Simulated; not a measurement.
# Ni8Pr4, PBE +U: a self-consistent calculation at fixed positions

Program: an electronic-structure code (development build), plane waves with its own PAW datasets. The cell matches entry 1538822 of the Crystallography Open Database, at 1.050 times its volume per atom.

## Input

Lengths are in Å, energies in eV and positions fractional. Keys for the starting density, mixing and convergence are left out.

```yaml
crystal:
  lattice:
    - [0.0, 7.40280574, 7.40280574]
    - [3.70140287, 0.0, 3.70140287]
    - [3.70140287, 3.70140287, 0.0]
  atoms:
    - { symbol: Ni, position: [0.3125, 0.625, 0.625], spin: 2.0 }
    - { symbol: Ni, position: [0.8125, 0.625, 0.625], spin: -2.0 }
    - { symbol: Ni, position: [0.0625, 0.625, 0.625], spin: 2.0 }
    - { symbol: Ni, position: [0.5625, 0.625, 0.625], spin: -2.0 }
    - { symbol: Ni, position: [0.3125, 0.625, 0.125], spin: 2.0 }
    - { symbol: Ni, position: [0.8125, 0.625, 0.125], spin: -2.0 }
    - { symbol: Ni, position: [0.3125, 0.125, 0.625], spin: 2.0 }
    - { symbol: Ni, position: [0.8125, 0.125, 0.625], spin: -2.0 }
    - { symbol: Pr, position: [0.0, 0.0, 0.0], spin: 2.0 }
    - { symbol: Pr, position: [0.5, 0.0, 0.0], spin: -2.0 }
    - { symbol: Pr, position: [0.125, 0.25, 0.25], spin: 2.0 }
    - { symbol: Pr, position: [0.625, 0.25, 0.25], spin: -2.0 }
kpoints:
  mp_grid: { grid: [2, 4, 4], shift: [0.5, 0.0, 0.0] }
magnetization:
  spin_polarized: true
scf:
  occupations: { method: cold, width: 0.1402 }
hamiltonian:
  pseudopotentials: { kind: paw }
  xc: pbe
  hubbard:
    projectors: all-electron-ortho-atomic
    sites:
      - { species: Ni, l: d, u_eff: 6.02 }
      - { species: Pr, l: f, u_eff: 6.22 }
basis:
  ecutwfc: 420
```

## Result

- Free energy: -74435.2368 eV per cell, -6202.9364 eV per atom (its zero depends on the PAW datasets)
- Energy extrapolated to zero smearing: -74435.2305 eV per cell
- Valence electrons: 196
- k-points at the start of the run: 16 (the crystal's symmetry wasn't imposed)
- Spin: collinear
- Total spin moment of the cell: about 0.0 μB

Electrons near each atom are the smooth valence density's integral over a sphere (radii in Å: Ni 1.38, Pr 1.40). The spheres may overlap, only waves up to 11 Å⁻¹ are summed, and the values aren't ionic charges. The spin moments are the program's own, from other spheres that don't overlap.

| Atom | Electrons | Spin moment, μB |
|---|---|---|
| Ni 1 | 17.56 | 0.94 |
| Ni 2 | 17.56 | -0.94 |
| Ni 3 | 17.56 | 0.94 |
| Ni 4 | 17.56 | -0.94 |
| Ni 5 | 17.57 | 0.92 |
| Ni 6 | 17.57 | -0.92 |
| Ni 7 | 17.56 | 0.93 |
| Ni 8 | 17.56 | -0.93 |
| Pr 9 | 10.61 | 2.06 |
| Pr 10 | 10.61 | -2.06 |
| Pr 11 | 10.61 | 2.00 |
| Pr 12 | 10.61 | -2.00 |

Long-wave Fourier components of the smooth valence density, as its integral over the cell times exp(-iG·r), in electrons:

| h k l | d, Å | Re | Im |
|---|---|---|---|
| 0 1 0 | 4.274 | -27.4 | 27.4 |
| 2 0 0 | 4.274 | -27.5 | 27.5 |
| 0 0 1 | 4.274 | -27.4 | 27.4 |
| 2 1 1 | 4.274 | -27.4 | -27.4 |
| 0 1 1 | 3.701 | 0.01 | 0.03 |
| 2 0 1 | 3.701 | 0.00 | -0.04 |
| 2 1 0 | 3.701 | 0.01 | -0.07 |
| 2 2 1 | 2.617 | 17.7 | 0.00 |
| 4 1 1 | 2.617 | 17.7 | 0.01 |
| 0 1 -1 | 2.617 | 17.6 | 0.00 |
| 2 0 -1 | 2.617 | 17.6 | 0.00 |
| 2 1 2 | 2.617 | 17.7 | 0.00 |
| 2 -1 0 | 2.617 | 17.7 | 0.00 |
| 0 2 1 | 2.232 | 38.9 | 38.9 |

This state isn't known to be the ground state. An open f shell has many self-consistent states, and a run often ends in a higher one.
